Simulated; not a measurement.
# CrMnCl4, r2SCAN: a self-consistent calculation at fixed positions

Program: an electronic-structure code (development build), plane waves with its own PAW datasets. The cell is a crystal's, with a point defect. It was generated, and needn't be a real material.

## Input

Lengths are in Å, energies in eV and positions fractional. Keys for the starting density, mixing and convergence are left out.

```yaml
crystal:
  lattice:
    - [5.287818, 3.197513, 0.052053]
    - [-1.728871, 3.139083, -0.095948]
    - [3.630432, -0.083083, 5.941983]
  atoms:
    - { symbol: Cr, position: [0.998723, 0.958977, 0.996609] }
    - { symbol: Mn, position: [0.484055, 0.526772, 0.024624] }
    - { symbol: Cl, position: [0.05569, 0.661675, 0.224212] }
    - { symbol: Cl, position: [0.513231, 0.131282, 0.244302] }
    - { symbol: Cl, position: [0.445673, 0.886853, 0.756869] }
    - { symbol: Cl, position: [0.955197, 0.358028, 0.735493] }
kpoints:
  mp_grid: { grid: [4, 5, 3], shift: [0.5, 0.5, 0.5] }
magnetization:
  spin_polarized: false
scf:
  occupations: { method: fermi_dirac }
  lower_state_search: "off"
hamiltonian:
  pseudopotentials: { kind: paw }
  xc: r2scan
basis:
  ecutwfc: 500
```

## Result

- Free energy: -11623.5018 eV per cell, -1937.2503 eV per atom (its zero depends on the PAW datasets)
- Energy extrapolated to zero smearing: -11623.2963 eV per cell
- Valence electrons: 57
- k-points at the start of the run: 30
- Spin: not polarised

Electrons near each atom are the smooth valence density's integral over a sphere (radii in Å: Cr 1.40, Mn 1.40, Cl 1.28). The spheres may overlap, only waves up to 11 Å⁻¹ are summed, and the values aren't ionic charges.

| Atom | Electrons |
|---|---|
| Cr 1 | 12.99 |
| Mn 2 | 14.26 |
| Cl 3 | 6.30 |
| Cl 4 | 6.26 |
| Cl 5 | 6.21 |
| Cl 6 | 6.19 |

Long-wave Fourier components of the smooth valence density, as its integral over the cell times exp(-iG·r), in electrons:

| h k l | d, Å | Re | Im |
|---|---|---|---|
| 0 0 1 | 5.861 | 26.3 | -1.67 |
| 1 0 1 | 5.505 | -2.26 | 1.02 |
| 1 0 0 | 5.421 | -1.27 | -3.02 |
| 0 1 -1 | 3.474 | -2.18 | 3.57 |
| 0 1 0 | 3.370 | -0.11 | 4.40 |
| 1 0 2 | 3.329 | -0.55 | 2.09 |
| 1 0 -1 | 3.274 | 0.00 | -3.64 |
| 1 1 0 | 3.152 | 13.6 | 1.72 |
| 2 0 1 | 3.087 | 13.3 | -0.11 |
| 1 -1 1 | 3.041 | 11.3 | -2.37 |
| 0 0 2 | 2.930 | 5.75 | -4.43 |
| 1 1 -1 | 2.821 | 7.22 | 4.05 |
| 1 -1 2 | 2.763 | 27.7 | -0.13 |
| 2 0 2 | 2.752 | 7.90 | -3.00 |

This state isn't known to be the ground state.
